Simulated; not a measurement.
# BiBa2Sb2, a composed functional: a self-consistent calculation at fixed positions

Program: an electronic-structure code (development build), plane waves with its own PAW datasets. The cell matches entry 4311687 of the Crystallography Open Database, at 0.987 times its volume per atom.

## Input

Lengths are in Å, energies in eV and positions fractional. Keys for the starting density, mixing and convergence are left out.

```yaml
crystal:
  lattice:
    - [-2.391199, 3.827731, 4.929178]
    - [4.782398, 0.0, 0.0]
    - [2.391199, 3.827731, -4.929178]
  atoms:
    - { symbol: Bi, position: [0.0, 0.0, 0.0] }
    - { symbol: Ba, position: [0.72021, 0.22021, 0.27979] }
    - { symbol: Ba, position: [0.27979, 0.77979, 0.72021] }
    - { symbol: Sb, position: [0.7016, 0.5, 0.7016] }
    - { symbol: Sb, position: [0.2984, 0.5, 0.2984] }
kpoints:
  mp_grid: { grid: [2, 3, 2], shift: [0, 0, 0] }
magnetization:
  spin_polarized: false
scf:
  occupations: { method: fermi_dirac }
hamiltonian:
  pseudopotentials: { kind: paw }
  xc:
    exchange: pbe
    correlation: pbe
    exx: { coeff: 0.166, omega: 0.23 }
basis:
  ecutwfc: 420
```

## Result

The hybrid ran on the mesh above. Its free energy and density were then corrected to a 3×4×3 mesh, by adding the change that a PBE run showed between the two meshes.

- Free energy: -37283.7237 eV per cell, -7456.7447 eV per atom (its zero depends on the PAW datasets)
- Valence electrons: 65
- k-points at the start of the run: 6
- Spin: not polarised

Electrons near each atom are the smooth valence density's integral over a sphere (radii in Å: Bi 1.40, Ba 1.40, Sb 1.40). The spheres may overlap, only waves up to 11 Å⁻¹ are summed, and the values aren't ionic charges.

| Atom | Electrons |
|---|---|
| Bi 1 | 12.80 |
| Ba 2 | 7.37 |
| Ba 3 | 7.37 |
| Sb 4 | 13.12 |
| Sb 5 | 13.12 |

Long-wave Fourier components of the smooth valence density, as its integral over the cell times exp(-iG·r), in electrons:

| h k l | d, Å | Re | Im |
|---|---|---|---|
| 0 0 1 | 6.046 | 2.08 | 0.00 |
| 1 0 0 | 6.046 | 2.08 | 0.00 |
| 1 0 -1 | 4.929 | 23.8 | 0.00 |
| 0 1 0 | 4.303 | -9.94 | 0.00 |
| 1 -1 -1 | 4.303 | -9.94 | 0.00 |
| 0 1 1 | 4.056 | 6.46 | 0.00 |
| 1 -1 0 | 4.056 | 6.46 | 0.00 |
| 1 0 1 | 3.828 | 2.22 | 0.00 |
| 0 1 -1 | 3.132 | 20.5 | 0.00 |
| 1 1 0 | 3.132 | 20.5 | 0.00 |
| 1 -1 -2 | 3.132 | 20.5 | 0.00 |
| 2 -1 -1 | 3.132 | 20.5 | 0.00 |
| 0 0 2 | 3.023 | -13.2 | 0.00 |
| 2 0 0 | 3.023 | -13.2 | 0.00 |

This state isn't known to be the ground state.
